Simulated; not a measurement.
# OsZnBa2O6, r2SCAN +U: a self-consistent calculation at fixed positions

Program: an electronic-structure code (development build), plane waves with its own PAW datasets. The cell is a known structure type with other elements put in, at an estimated volume. It was generated, and needn't be a real material.

## Input

Lengths are in Å, energies in eV and positions fractional. Keys for the starting density, mixing and convergence are left out.

```yaml
crystal:
  lattice:
    - [0.0, 4.01303016, 4.01303016]
    - [4.01303016, 0.0, 4.01303016]
    - [4.01303016, 4.01303016, 0.0]
  atoms:
    - { symbol: Os, position: [0.0, 0.0, 0.0], spin: 2.0 }
    - { symbol: Zn, position: [0.5, 0.5, 0.5] }
    - { symbol: Ba, position: [0.25, 0.25, 0.25] }
    - { symbol: Ba, position: [0.75, 0.75, 0.75] }
    - { symbol: O, position: [0.764139555, 0.235860445, 0.235860445] }
    - { symbol: O, position: [0.235860445, 0.764139555, 0.764139555] }
    - { symbol: O, position: [0.235860445, 0.764139555, 0.235860445] }
    - { symbol: O, position: [0.764139555, 0.235860445, 0.764139555] }
    - { symbol: O, position: [0.235860445, 0.235860445, 0.764139555] }
    - { symbol: O, position: [0.764139555, 0.764139555, 0.235860445] }
kpoints:
  mp_grid: { grid: [4, 4, 4], shift: [0.0, 0.0, 0.0] }
magnetization:
  spin_polarized: true
scf:
  occupations: { method: fermi_dirac, width: 0.0491 }
hamiltonian:
  pseudopotentials: { kind: paw }
  xc: r2scan
  hubbard:
    projectors: all-electron-ortho-atomic
    sites: [{ species: Os, l: d, u_eff: 1.78 }]
basis:
  ecutwfc: 500
```

## Result

- Free energy: -30067.6079 eV per cell, -3006.7608 eV per atom (its zero depends on the PAW datasets)
- Energy extrapolated to zero smearing: -30067.5865 eV per cell
- Valence electrons: 84
- k-points at the start of the run: 8
- Spin: collinear
- Total spin moment of the cell: about 2.0 μB

Electrons near each atom are the smooth valence density's integral over a sphere (radii in Å: Os 1.40, Zn 1.40, Ba 1.40, O 0.95). The spheres may overlap, only waves up to 11 Å⁻¹ are summed, and the values aren't ionic charges. The spin moments are the program's own, from other spheres that don't overlap.

| Atom | Electrons | Spin moment, μB |
|---|---|---|
| Os 1 | 16.07 | 0.91 |
| Zn 2 | 11.40 | 0.01 |
| Ba 3 | 7.39 | 0.01 |
| Ba 4 | 7.39 | 0.01 |
| O 5 | 5.78 | 0.07 |
| O 6 | 5.78 | 0.07 |
| O 7 | 5.78 | 0.07 |
| O 8 | 5.78 | 0.07 |
| O 9 | 5.78 | 0.07 |
| O 10 | 5.78 | 0.07 |

Eigenvalues of the Hubbard occupation matrices (spin up; spin down):

- Os 1 5d: 0.47 0.47 0.85 0.85 0.85; 0.41 0.41 0.41 0.45 0.45

Long-wave Fourier components of the smooth valence density, as its integral over the cell times exp(-iG·r), in electrons:

| h k l | d, Å | Re | Im |
|---|---|---|---|
| 0 0 1 | 4.634 | 4.91 | 0.00 |
| 0 1 0 | 4.634 | 4.91 | 0.00 |
| 1 0 0 | 4.634 | 4.91 | 0.00 |
| 1 1 1 | 4.634 | 4.91 | 0.00 |
| 0 1 1 | 4.013 | 20.6 | 0.00 |
| 1 0 1 | 4.013 | 20.6 | 0.00 |
| 1 1 0 | 4.013 | 20.6 | 0.00 |
| 0 1 -1 | 2.838 | 14.1 | 0.00 |
| 1 0 -1 | 2.838 | 14.1 | 0.00 |
| 1 1 2 | 2.838 | 14.1 | 0.00 |
| 1 -1 0 | 2.838 | 14.1 | 0.00 |
| 1 2 1 | 2.838 | 14.1 | 0.00 |
| 2 1 1 | 2.838 | 14.1 | 0.00 |
| 0 1 2 | 2.420 | -1.21 | 0.00 |

This state isn't known to be the ground state.
